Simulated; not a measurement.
# Fe4C4O12, PBE +U: a self-consistent calculation at fixed positions

Program: an electronic-structure code (development build), plane waves with its own PAW datasets. The cell matches entry 9014367 of the Crystallography Open Database, at 1.023 times its volume per atom.

## Input

Lengths are in Å, energies in eV and positions fractional. Keys for the starting density, mixing and convergence are left out.

```yaml
crystal:
  lattice:
    - [4.37984569, 2.52870535, 8.41060976]
    - [-2.18992284, 1.26435267, 4.20530488]
    - [0.0, -2.52870535, 4.20530488]
  atoms:
    - { symbol: Fe, position: [0.0, 0.0, 0.0] }
    - { symbol: Fe, position: [0.5, 0.0, 0.0] }
    - { symbol: Fe, position: [0.25, 0.5, 0.5] }
    - { symbol: Fe, position: [0.75, 0.5, 0.5] }
    - { symbol: C, position: [0.125, 0.25, 0.25] }
    - { symbol: C, position: [0.625, 0.25, 0.25] }
    - { symbol: C, position: [0.375, 0.75, 0.75] }
    - { symbol: C, position: [0.875, 0.75, 0.75] }
    - { symbol: O, position: [0.2702, 0.9596, 0.25] }
    - { symbol: O, position: [0.7702, 0.9596, 0.25] }
    - { symbol: O, position: [0.125, 0.5404, 0.9596] }
    - { symbol: O, position: [0.625, 0.5404, 0.9596] }
    - { symbol: O, position: [0.4798, 0.25, 0.5404] }
    - { symbol: O, position: [0.9798, 0.25, 0.5404] }
    - { symbol: O, position: [0.2298, 0.0404, 0.75] }
    - { symbol: O, position: [0.7298, 0.0404, 0.75] }
    - { symbol: O, position: [0.375, 0.4596, 0.0404] }
    - { symbol: O, position: [0.875, 0.4596, 0.0404] }
    - { symbol: O, position: [0.0202, 0.75, 0.4596] }
    - { symbol: O, position: [0.5202, 0.75, 0.4596] }
kpoints:
  mp_grid: { grid: [3, 5, 5], shift: [0.0, 0.5, 0.5] }
magnetization:
  spin_polarized: true
scf:
  occupations: { method: fermi_dirac }
hamiltonian:
  pseudopotentials: { kind: paw }
  xc: pbe
  hubbard:
    projectors: all-electron-ortho-atomic
    sites: [{ species: Fe, l: d, u: 4.16, j: 0.48 }]
basis:
  ecutwfc: 420
```

## Result

- Free energy: -25715.9028 eV per cell, -1285.7951 eV per atom (its zero depends on the PAW datasets)
- Energy extrapolated to zero smearing: -25715.9028 eV per cell
- Valence electrons: 152
- k-points at the start of the run: 38 (the crystal's symmetry wasn't imposed)
- Spin: collinear
- Total spin moment of the cell: about 0.0 μB

Electrons near each atom are the smooth valence density's integral over a sphere (radii in Å: Fe 1.40, C 1.06, O 0.95). The spheres may overlap, only waves up to 11 Å⁻¹ are summed, and the values aren't ionic charges. The spin moments are the program's own, from other spheres that don't overlap.

| Atom | Electrons | Spin moment, μB |
|---|---|---|
| Fe 1 | 17.39 | -0.01 |
| Fe 2 | 17.39 | -0.01 |
| Fe 3 | 17.39 | 0.01 |
| Fe 4 | 17.39 | 0.01 |
| C 5 | 6.18 | 0.00 |
| C 6 | 6.18 | 0.00 |
| C 7 | 6.18 | 0.00 |
| C 8 | 6.18 | 0.00 |
| O 9 | 6.13 | 0.00 |
| O 10 | 6.13 | -0.01 |
| O 11 | 6.13 | 0.00 |
| O 12 | 6.13 | 0.01 |
| O 13 | 6.13 | 0.00 |
| O 14 | 6.13 | 0.00 |
| O 15 | 6.13 | 0.00 |
| O 16 | 6.13 | -0.01 |
| O 17 | 6.13 | 0.00 |
| O 18 | 6.13 | 0.01 |
| O 19 | 6.13 | 0.00 |
| O 20 | 6.13 | 0.00 |

Long-wave Fourier components of the smooth valence density, as its integral over the cell times exp(-iG·r), in electrons:

| h k l | d, Å | Re | Im |
|---|---|---|---|
| 2 1 0 | 3.251 | 29.6 | 0.00 |
| 0 1 1 | 3.251 | 29.6 | 0.00 |
| 2 0 1 | 3.251 | 29.6 | 0.00 |
| 2 1 2 | 2.425 | 53.6 | 0.00 |
| 4 1 1 | 2.425 | 53.6 | 0.00 |
| 2 2 1 | 2.425 | 53.6 | 0.00 |
| 2 0 -1 | 2.190 | 23.3 | 0.00 |
| 0 1 -1 | 2.190 | 23.3 | 0.00 |
| 2 -1 0 | 2.190 | 23.3 | 0.00 |
| 4 2 2 | 2.103 | -8.47 | 0.00 |
| 2 2 2 | 2.101 | 0.02 | 0.00 |
| 0 1 2 | 1.942 | -28.4 | 0.00 |
| 4 1 0 | 1.942 | 28.4 | 0.00 |
| 2 0 2 | 1.942 | 28.4 | 0.00 |

This state isn't known to be the ground state.
